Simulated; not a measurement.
# Ag3Ca3P3, a composed functional: a self-consistent calculation at fixed positions

Program: an electronic-structure code (development build), plane waves with its own PAW datasets. The cell is a known structure type with other elements put in, at an estimated volume. It was generated, and needn't be a real material.

## Input

Lengths are in Å, energies in eV and positions fractional. Keys for the starting density, mixing and convergence are left out.

```yaml
crystal:
  lattice:
    - [7.081234, 0.0, 0.0]
    - [-3.540617, 6.132531, 0.0]
    - [0.0, 0.0, 4.197233]
  atoms:
    - { symbol: Ag, position: [0.2492, 0.0, 0.0] }
    - { symbol: Ag, position: [0.7508, 0.7508, 0.0] }
    - { symbol: Ag, position: [0.0, 0.2492, 0.0] }
    - { symbol: Ca, position: [0.5854, 0.0, 0.5] }
    - { symbol: Ca, position: [0.4146, 0.4146, 0.5] }
    - { symbol: Ca, position: [0.0, 0.5854, 0.5] }
    - { symbol: P, position: [0.3333, 0.6667, 0.0] }
    - { symbol: P, position: [0.6667, 0.3333, 0.0] }
    - { symbol: P, position: [0.0, 0.0, 0.5] }
kpoints:
  mp_grid: { grid: [3, 3, 4], shift: [0.0, 0.0, 0.0] }
magnetization:
  spin_polarized: false
scf:
  occupations: { method: fermi_dirac }
  lower_state_search: "off"
hamiltonian:
  pseudopotentials: { kind: paw }
  xc: { exchange: r2scan, correlation: pbe }
basis:
  ecutwfc: 500
```

## Result

- Free energy: -30561.6034 eV per cell, -3395.7337 eV per atom (its zero depends on the PAW datasets)
- Energy extrapolated to zero smearing: -30561.5996 eV per cell
- Valence electrons: 102
- k-points at the start of the run: 12
- Spin: not polarised

Electrons near each atom are the smooth valence density's integral over a sphere (radii in Å: Ag 1.40, Ca 1.40, P 1.39). The spheres may overlap, only waves up to 11 Å⁻¹ are summed, and the values aren't ionic charges.

| Atom | Electrons |
|---|---|
| Ag 1 | 18.09 |
| Ag 2 | 18.09 |
| Ag 3 | 18.09 |
| Ca 4 | 8.45 |
| Ca 5 | 8.45 |
| Ca 6 | 8.45 |
| P 7 | 4.56 |
| P 8 | 4.56 |
| P 9 | 4.54 |

Long-wave Fourier components of the smooth valence density, as its integral over the cell times exp(-iG·r), in electrons:

| h k l | d, Å | Re | Im |
|---|---|---|---|
| 0 1 0 | 6.133 | 11.2 | 0.00 |
| 1 0 0 | 6.133 | 11.2 | 0.00 |
| 1 -1 0 | 6.133 | 11.2 | 0.00 |
| 0 0 1 | 4.197 | 27.7 | 0.00 |
| 1 1 0 | 3.541 | -14.2 | -15.9 |
| 1 -2 0 | 3.541 | -14.2 | -15.9 |
| 2 -1 0 | 3.541 | -14.2 | 15.9 |
| 0 1 1 | 3.464 | 13.6 | 0.00 |
| 0 1 -1 | 3.464 | 13.6 | 0.00 |
| 1 0 1 | 3.464 | 13.6 | 0.00 |
| 1 0 -1 | 3.464 | 13.6 | 0.00 |
| 1 -1 1 | 3.464 | 13.6 | 0.00 |
| 1 -1 -1 | 3.464 | 13.6 | 0.00 |
| 0 2 0 | 3.066 | -1.83 | 0.00 |

This state isn't known to be the ground state.
